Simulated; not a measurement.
# O6Ba2YRu, PBE: a self-consistent calculation at fixed positions

Program: an electronic-structure code (development build), plane waves with its own PAW datasets. The cell is strained, with displaced atoms. It was generated, and needn't be a real material.

## Input

Lengths are in Å, energies in eV and positions fractional. Keys for the starting density, mixing and convergence are left out.

```yaml
crystal:
  lattice:
    - [-0.004036, 4.275964, 4.27399]
    - [4.26759, -0.017163, 4.287117]
    - [4.256664, 4.278166, -0.006237]
  atoms:
    - { symbol: O, position: [0.748128, 0.236467, 0.294052] }
    - { symbol: O, position: [0.277159, 0.743795, 0.270192] }
    - { symbol: O, position: [0.282907, 0.72681, 0.743991] }
    - { symbol: O, position: [0.724638, 0.274939, 0.746623] }
    - { symbol: O, position: [0.263844, 0.272319, 0.753642] }
    - { symbol: O, position: [0.739779, 0.738358, 0.239409] }
    - { symbol: Ba, position: [0.231373, 0.220943, 0.278085] }
    - { symbol: Ba, position: [0.758706, 0.752059, 0.750887] }
    - { symbol: "Y", position: [0.994632, 0.985166, 0.019667] }
    - { symbol: Ru, position: [0.496547, 0.509328, 0.477236] }
kpoints:
  mp_grid: { grid: [4, 4, 4], shift: [0.5, 0.0, 0.0] }
magnetization:
  spin_polarized: false
scf:
  occupations: { method: fermi_dirac }
  lower_state_search: "off"
hamiltonian:
  pseudopotentials: { kind: paw }
  xc: pbe
basis:
  ecutwfc: 420
```

## Result

- Free energy: -25039.5636 eV per cell, -2503.9564 eV per atom (its zero depends on the PAW datasets)
- Energy extrapolated to zero smearing: -25039.4261 eV per cell
- Valence electrons: 83
- k-points at the start of the run: 32
- Spin: not polarised

Electrons near each atom are the smooth valence density's integral over a sphere (radii in Å: O 0.95, Ba 1.40, Y 1.40, Ru 1.40). The spheres may overlap, only waves up to 11 Å⁻¹ are summed, and the values aren't ionic charges.

| Atom | Electrons |
|---|---|
| O 1 | 5.65 |
| O 2 | 5.72 |
| O 3 | 5.60 |
| O 4 | 5.58 |
| O 5 | 5.59 |
| O 6 | 5.66 |
| Ba 7 | 7.35 |
| Ba 8 | 7.34 |
| Y 9 | 9.07 |
| Ru 10 | 15.61 |

Long-wave Fourier components of the smooth valence density, as its integral over the cell times exp(-iG·r), in electrons:

| h k l | d, Å | Re | Im |
|---|---|---|---|
| 0 1 0 | 4.955 | -6.20 | 1.57 |
| 0 0 1 | 4.939 | -7.88 | -2.28 |
| 1 0 0 | 4.935 | -7.60 | 0.21 |
| 1 1 1 | 4.929 | -10.9 | -0.90 |
| 1 0 1 | 4.286 | 18.5 | 0.41 |
| 1 1 0 | 4.284 | 18.9 | -0.83 |
| 0 1 1 | 4.264 | 18.5 | -0.41 |
| 0 1 -1 | 3.037 | 12.0 | 3.13 |
| 1 -1 0 | 3.028 | 13.2 | 1.72 |
| 1 2 1 | 3.025 | 12.8 | 0.49 |
| 2 1 1 | 3.023 | 13.1 | 1.37 |
| 1 0 -1 | 3.020 | 12.6 | 1.06 |
| 1 1 2 | 3.018 | 12.7 | 4.71 |
| 1 -1 1 | 2.589 | -1.19 | -2.67 |

This state isn't known to be the ground state.
